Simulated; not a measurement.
# As2Li2O6, a composed functional: a self-consistent calculation at fixed positions

Program: an electronic-structure code (development build), plane waves with its own PAW datasets. The cell is a known structure type with other elements put in, at an estimated volume, with no exact symmetry. It was generated, and needn't be a real material.

## Input

Lengths are in Å, energies in eV and positions fractional. Keys for the starting density, mixing and convergence are left out.

```yaml
crystal:
  lattice:
    - [2.3380942, 4.03503614, -0.01731847]
    - [-2.31517451, 4.02180328, -0.00962534]
    - [-0.01521863, -2.70093889, 4.5924428]
  atoms:
    - { symbol: As, position: [0.323872, 0.341542, 0.004771] }
    - { symbol: As, position: [0.674592, 0.650665, 0.983327] }
    - { symbol: Li, position: [0.122029, 0.13149, 0.407895] }
    - { symbol: Li, position: [0.878387, 0.852733, 0.573127] }
    - { symbol: O, position: [0.277836, 0.561666, 0.788853] }
    - { symbol: O, position: [0.920677, 0.296777, 0.766711] }
    - { symbol: O, position: [0.530858, 0.947908, 0.766009] }
    - { symbol: O, position: [0.721172, 0.420432, 0.217216] }
    - { symbol: O, position: [0.080519, 0.69319, 0.210737] }
    - { symbol: O, position: [0.444644, 0.070366, 0.210117] }
kpoints:
  mp_grid: { grid: [5, 5, 4], shift: [0.0, 0.0, 0.0] }
magnetization:
  spin_polarized: false
scf:
  occupations: { method: tetrahedron }
  lower_state_search: "off"
hamiltonian:
  pseudopotentials: { kind: paw }
  xc: { exchange: b88, correlation: pbe }
basis:
  ecutwfc: 420
```

## Result

- Free energy: -13554.3244 eV per cell, -1355.4324 eV per atom (its zero depends on the PAW datasets)
- Valence electrons: 72
- k-points at the start of the run: 51
- Spin: not polarised

Electrons near each atom are the smooth valence density's integral over a sphere (radii in Å: As 1.40, Li 1.40, O 0.95). The spheres may overlap, only waves up to 11 Å⁻¹ are summed, and the values aren't ionic charges.

| Atom | Electrons |
|---|---|
| As 1 | 17.59 |
| As 2 | 16.65 |
| Li 3 | 3.88 |
| Li 4 | 3.63 |
| O 5 | 5.93 |
| O 6 | 5.95 |
| O 7 | 5.87 |
| O 8 | 5.86 |
| O 9 | 5.99 |
| O 10 | 5.89 |

Long-wave Fourier components of the smooth valence density, as the integral over the cell of the density times exp(-iG·r), in electrons:

| h k l | d, Å | Re | Im |
|---|---|---|---|
| 0 0 1 | 4.583 | 26.1 | 0.90 |
| 1 1 -1 | 3.873 | -12.7 | 1.40 |
| 1 0 0 | 3.869 | -9.73 | -0.84 |
| 0 1 0 | 3.858 | -12.9 | -1.35 |
| 1 0 -1 | 3.492 | -12.1 | -0.33 |
| 0 1 -1 | 3.471 | -13.8 | -0.01 |
| 1 1 0 | 3.466 | -12.8 | -0.13 |
| 1 1 -2 | 2.623 | -12.0 | 0.08 |
| 0 1 1 | 2.612 | -13.9 | -0.53 |
| 1 0 1 | 2.610 | -11.0 | -1.43 |
| 2 1 -1 | 2.332 | 10.9 | -0.18 |
| 1 -1 0 | 2.327 | 6.34 | -0.98 |
| 1 2 -1 | 2.320 | 10.0 | 0.25 |
| 0 0 2 | 2.292 | -2.14 | -0.31 |

This state isn't known to be the ground state.
